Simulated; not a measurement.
# RhFe, PBE: a self-consistent calculation at fixed positions

Program: an electronic-structure code (development build), plane waves with its own PAW datasets. The cell matches entry 1541194 of the Crystallography Open Database, at 0.998 times its volume per atom.

## Input

Lengths are in Å, energies in eV and positions fractional. Keys for the starting density, mixing and convergence are left out.

```yaml
crystal:
  lattice:
    - [2.99089, 0.0, 0.0]
    - [0.0, 2.99089, 0.0]
    - [0.0, 0.0, 2.99089]
  atoms:
    - { symbol: Rh, position: [0.5, 0.5, 0.5] }
    - { symbol: Fe, position: [0.0, 0.0, 0.0] }
kpoints:
  mp_grid: { grid: [6, 6, 6], shift: [0.5, 0.5, 0.5] }
magnetization:
  spin_polarized: false
scf:
  occupations: { method: fermi_dirac, width: 0.0565 }
  lower_state_search: "off"
hamiltonian:
  pseudopotentials: { kind: paw }
  xc: pbe
basis:
  ecutwfc: 420
```

## Result

- Free energy: -10882.4030 eV per cell, -5441.2015 eV per atom (its zero depends on the PAW datasets)
- Energy extrapolated to zero smearing: -10882.3634 eV per cell
- Valence electrons: 33
- k-points at the start of the run: 10
- Spin: not polarised

Electrons near each atom are the smooth valence density's integral over a sphere (radii in Å: Rh 1.40, Fe 1.40). The spheres may overlap, only waves up to 11 Å⁻¹ are summed, and the values aren't ionic charges.

| Atom | Electrons |
|---|---|
| Rh 1 | 16.33 |
| Fe 2 | 15.80 |

Long-wave Fourier components of the smooth valence density, as its integral over the cell times exp(-iG·r), in electrons:

| h k l | d, Å | Re | Im |
|---|---|---|---|
| 0 0 1 | 2.991 | 0.76 | 0.00 |
| 0 1 0 | 2.991 | 0.76 | 0.00 |
| 1 0 0 | 2.991 | 0.76 | 0.00 |
| 0 1 1 | 2.115 | 16.0 | 0.00 |
| 0 1 -1 | 2.115 | 16.0 | 0.00 |
| 1 0 1 | 2.115 | 16.0 | 0.00 |
| 1 0 -1 | 2.115 | 16.0 | 0.00 |
| 1 1 0 | 2.115 | 16.0 | 0.00 |
| 1 -1 0 | 2.115 | 16.0 | 0.00 |
| 1 1 1 | 1.727 | 2.00 | 0.00 |
| 1 1 -1 | 1.727 | 2.00 | 0.00 |
| 1 -1 1 | 1.727 | 2.00 | 0.00 |
| 1 -1 -1 | 1.727 | 2.00 | 0.00 |
| 0 0 2 | 1.495 | 9.67 | 0.00 |

This state isn't known to be the ground state.
